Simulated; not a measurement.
# Cu2Si2Ho2, PBE: a self-consistent calculation at fixed positions

Program: an electronic-structure code (development build), plane waves with its own PAW datasets. The cell is strained, with displaced atoms. It was generated, and needn't be a real material.

## Input

Lengths are in Å, energies in eV and positions fractional. Keys for the starting density, mixing and convergence are left out.

```yaml
crystal:
  lattice:
    - [4.088726, 0.009966, 0.017718]
    - [-2.035732, 3.528344, -0.011993]
    - [0.031501, -0.006433, 7.189386]
  atoms:
    - { symbol: Cu, position: [0.319988, 0.65963, 0.25548] }
    - { symbol: Cu, position: [0.664401, 0.332224, 0.745833] }
    - { symbol: Si, position: [0.329794, 0.67326, 0.750419] }
    - { symbol: Si, position: [0.654459, 0.319996, 0.246561] }
    - { symbol: Ho, position: [0.003191, 0.00228, 0.997993] }
    - { symbol: Ho, position: [0.010696, 0.009588, 0.507189] }
kpoints:
  mp_grid: { grid: [5, 5, 3], shift: [0.0, 0.0, 0.0] }
magnetization:
  spin_polarized: false
scf:
  occupations: { method: fermi_dirac }
  lower_state_search: "off"
hamiltonian:
  pseudopotentials: { kind: paw }
  xc: pbe
basis:
  ecutwfc: 420
```

## Result

- Free energy: -37159.0836 eV per cell, -6193.1806 eV per atom (its zero depends on the PAW datasets)
- Energy extrapolated to zero smearing: -37158.4177 eV per cell
- Valence electrons: 88
- k-points at the start of the run: 38
- Spin: not polarised

Electrons near each atom are the smooth valence density's integral over a sphere (radii in Å: Cu 1.40, Si 1.40, Ho 1.40). The spheres may overlap, only waves up to 11 Å⁻¹ are summed, and the values aren't ionic charges.

| Atom | Electrons |
|---|---|
| Cu 1 | 18.87 |
| Cu 2 | 18.91 |
| Si 3 | 3.61 |
| Si 4 | 3.56 |
| Ho 5 | 19.05 |
| Ho 6 | 19.05 |

Long-wave Fourier components of the smooth valence density, as its integral over the cell times exp(-iG·r), in electrons:

| h k l | d, Å | Re | Im |
|---|---|---|---|
| 0 0 1 | 7.189 | -0.99 | 1.11 |
| 0 0 2 | 3.595 | -4.35 | -0.81 |
| 1 0 0 | 3.546 | 13.7 | -2.14 |
| 0 1 0 | 3.533 | 12.5 | -1.57 |
| 1 -1 0 | 3.531 | 12.3 | -0.62 |
| 1 0 1 | 3.189 | -23.6 | 0.45 |
| 1 -1 1 | 3.180 | 23.9 | 1.25 |
| 0 1 -1 | 3.173 | -22.8 | -0.89 |
| 1 0 -1 | 3.172 | 24.5 | 1.19 |
| 0 1 1 | 3.169 | 23.7 | 1.94 |
| 1 -1 -1 | 3.159 | -22.9 | -1.45 |
| 1 0 2 | 2.533 | 38.2 | -1.18 |
| 1 -1 2 | 2.530 | 36.6 | -0.71 |
| 0 1 -2 | 2.522 | 39.3 | 0.40 |

This state isn't known to be the ground state.
